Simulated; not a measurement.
# InRb2Cl6Na, r2SCAN: a self-consistent calculation at fixed positions

Program: an electronic-structure code (development build), plane waves with its own PAW datasets. The cell is a slab in vacuum. It was generated, and needn't be a real material.

## Input

Lengths are in Å, energies in eV and positions fractional. Keys for the starting density, mixing and convergence are left out.

```yaml
crystal:
  lattice:
    - [7.081411, 0.0, 0.0]
    - [3.540274, 6.216299, 0.0]
    - [0.0, 0.0, 15.280185]
  atoms:
    - { symbol: In, position: [0.571643, 0.530909, 0.042014] }
    - { symbol: Rb, position: [0.536857, 0.537463, 0.349895] }
    - { symbol: Rb, position: [0.869901, 0.883418, 0.143534] }
    - { symbol: Cl, position: [0.060884, 0.538202, 0.353719] }
    - { symbol: Cl, position: [0.548508, 0.031367, 0.351461] }
    - { symbol: Cl, position: [0.359947, 0.879524, 0.14564] }
    - { symbol: Cl, position: [0.854921, 0.381436, 0.135154] }
    - { symbol: Cl, position: [0.365497, 0.377082, 0.139049] }
    - { symbol: Cl, position: [0.024364, 0.025986, 0.345298] }
    - { symbol: Na, position: [0.177415, 0.208232, 0.254578] }
kpoints:
  mp_grid: { grid: [3, 3, 1], shift: [0.0, 0.0, 0.0] }
magnetization:
  spin_polarized: false
scf:
  occupations: { method: fermi_dirac }
  lower_state_search: "off"
hamiltonian:
  pseudopotentials: { kind: paw }
  xc: r2scan
basis:
  ecutwfc: 500
```

## Result

- Free energy: -20170.7086 eV per cell, -2017.0709 eV per atom (its zero depends on the PAW datasets)
- Energy extrapolated to zero smearing: -20170.5610 eV per cell
- Valence electrons: 82
- k-points at the start of the run: 5
- Spin: not polarised

Electrons near each atom are the smooth valence density's integral over a sphere (radii in Å: In 1.40, Rb 1.40, Cl 1.28, Na 1.40). The spheres may overlap, only waves up to 11 Å⁻¹ are summed, and the values aren't ionic charges.

| Atom | Electrons |
|---|---|
| In 1 | 11.38 |
| Rb 2 | 7.43 |
| Rb 3 | 7.43 |
| Cl 4 | 6.09 |
| Cl 5 | 6.06 |
| Cl 6 | 6.19 |
| Cl 7 | 6.31 |
| Cl 8 | 6.18 |
| Cl 9 | 6.10 |
| Na 10 | 8.42 |

Long-wave Fourier components of the smooth valence density, as its integral over the cell times exp(-iG·r), in electrons:

| h k l | d, Å | Re | Im |
|---|---|---|---|
| 0 0 1 | 15.280 | 13.0 | -58.4 |
| 0 0 2 | 7.640 | -12.0 | -6.06 |
| 0 1 0 | 6.216 | -8.58 | -4.22 |
| 1 0 0 | 6.154 | -6.73 | -1.68 |
| 1 1 0 | 6.153 | 5.23 | -9.41 |
| 0 1 1 | 5.758 | -15.2 | 1.91 |
| 0 1 -1 | 5.758 | -3.65 | 1.45 |
| 1 0 1 | 5.708 | -13.8 | 4.40 |
| 1 0 -1 | 5.708 | -3.06 | 5.62 |
| 1 1 1 | 5.708 | 3.17 | -4.94 |
| 1 1 -1 | 5.708 | 13.2 | -8.01 |
| 0 0 3 | 5.093 | 9.45 | -17.7 |
| 0 1 2 | 4.822 | -10.7 | 11.7 |
| 0 1 -2 | 4.822 | -12.5 | 4.39 |

This state isn't known to be the ground state.
